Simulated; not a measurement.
# O4Cu4Li4, r2SCAN: a self-consistent calculation at fixed positions

Program: an electronic-structure code (development build), plane waves with its own PAW datasets. The cell is a slab in vacuum. It was generated, and needn't be a real material.

## Input

Lengths are in Å, energies in eV and positions fractional. Keys for the starting density, mixing and convergence are left out.

```yaml
crystal:
  lattice:
    - [6.306984, 0.0, 0.0]
    - [-1.564506, -8.423087, 0.0]
    - [0.0, 0.0, 19.36076807]
  atoms:
    - { symbol: O, position: [0.287325, 0.456602, 0.49530383] }
    - { symbol: O, position: [0.253376, 0.758977, 0.48020754] }
    - { symbol: O, position: [0.680871, 0.722395, 0.43903217] }
    - { symbol: O, position: [0.68586, 0.362783, 0.44860877] }
    - { symbol: Cu, position: [0.232878, 0.285156, 0.55845797] }
    - { symbol: Cu, position: [0.962603, 0.730297, 0.45183745] }
    - { symbol: Cu, position: [0.589765, 0.177183, 0.49900417] }
    - { symbol: Cu, position: [0.9934, 0.389997, 0.46923293] }
    - { symbol: Li, position: [0.550569, 0.517777, 0.51013536] }
    - { symbol: Li, position: [0.247493, 0.639205, 0.54831726] }
    - { symbol: Li, position: [0.29764, 0.934142, 0.56096783] }
    - { symbol: Li, position: [0.601213, 0.828768, 0.52173445] }
kpoints:
  mp_grid: { grid: [3, 2, 1], shift: [0.0, 0.0, 0.0] }
magnetization:
  spin_polarized: false
scf:
  occupations: { method: fermi_dirac }
  lower_state_search: "off"
hamiltonian:
  pseudopotentials: { kind: paw }
  xc: r2scan
efield:
  axis: 3
  dipole_correction: true
  amplitude: 0.257
basis:
  ecutwfc: 500
```

## Result

- Free energy: -29610.9166 eV per cell, -2467.5764 eV per atom (its zero depends on the PAW datasets)
- Energy extrapolated to zero smearing: -29610.7460 eV per cell
- Valence electrons: 112
- k-points at the start of the run: 4
- Spin: not polarised

Electrons near each atom are the smooth valence density's integral over a sphere (radii in Å: O 0.95, Cu 1.40, Li 1.40). The spheres may overlap, only waves up to 11 Å⁻¹ are summed, and the values aren't ionic charges.

| Atom | Electrons |
|---|---|
| O 1 | 5.66 |
| O 2 | 5.59 |
| O 3 | 5.52 |
| O 4 | 5.53 |
| Cu 5 | 18.39 |
| Cu 6 | 18.88 |
| Cu 7 | 18.35 |
| Cu 8 | 18.58 |
| Li 9 | 3.73 |
| Li 10 | 3.95 |
| Li 11 | 2.55 |
| Li 12 | 2.78 |

Long-wave Fourier components of the smooth valence density, as its integral over the cell times exp(-iG·r), in electrons:

| h k l | d, Å | Re | Im |
|---|---|---|---|
| 0 0 1 | 19.361 | -107 | -5.45 |
| 0 0 2 | 9.680 | 94.6 | 10.6 |
| 0 1 0 | 8.423 | -23.1 | -16.5 |
| 0 1 1 | 7.724 | 31.8 | 20.2 |
| 0 1 -1 | 7.724 | 12.4 | 12.1 |
| 0 0 3 | 6.454 | -75.7 | -15.3 |
| 0 1 2 | 6.354 | -37.1 | -23.0 |
| 0 1 -2 | 6.354 | -1.73 | -7.74 |
| 1 0 0 | 6.201 | 10.2 | -6.64 |
| 1 0 1 | 5.905 | 2.30 | -0.52 |
| 1 0 -1 | 5.905 | -21.1 | 12.6 |
| 1 -1 0 | 5.496 | -10.9 | -7.51 |
| 1 -1 1 | 5.287 | 5.76 | 13.4 |
| 1 -1 -1 | 5.287 | 17.9 | 0.71 |

This state isn't known to be the ground state.
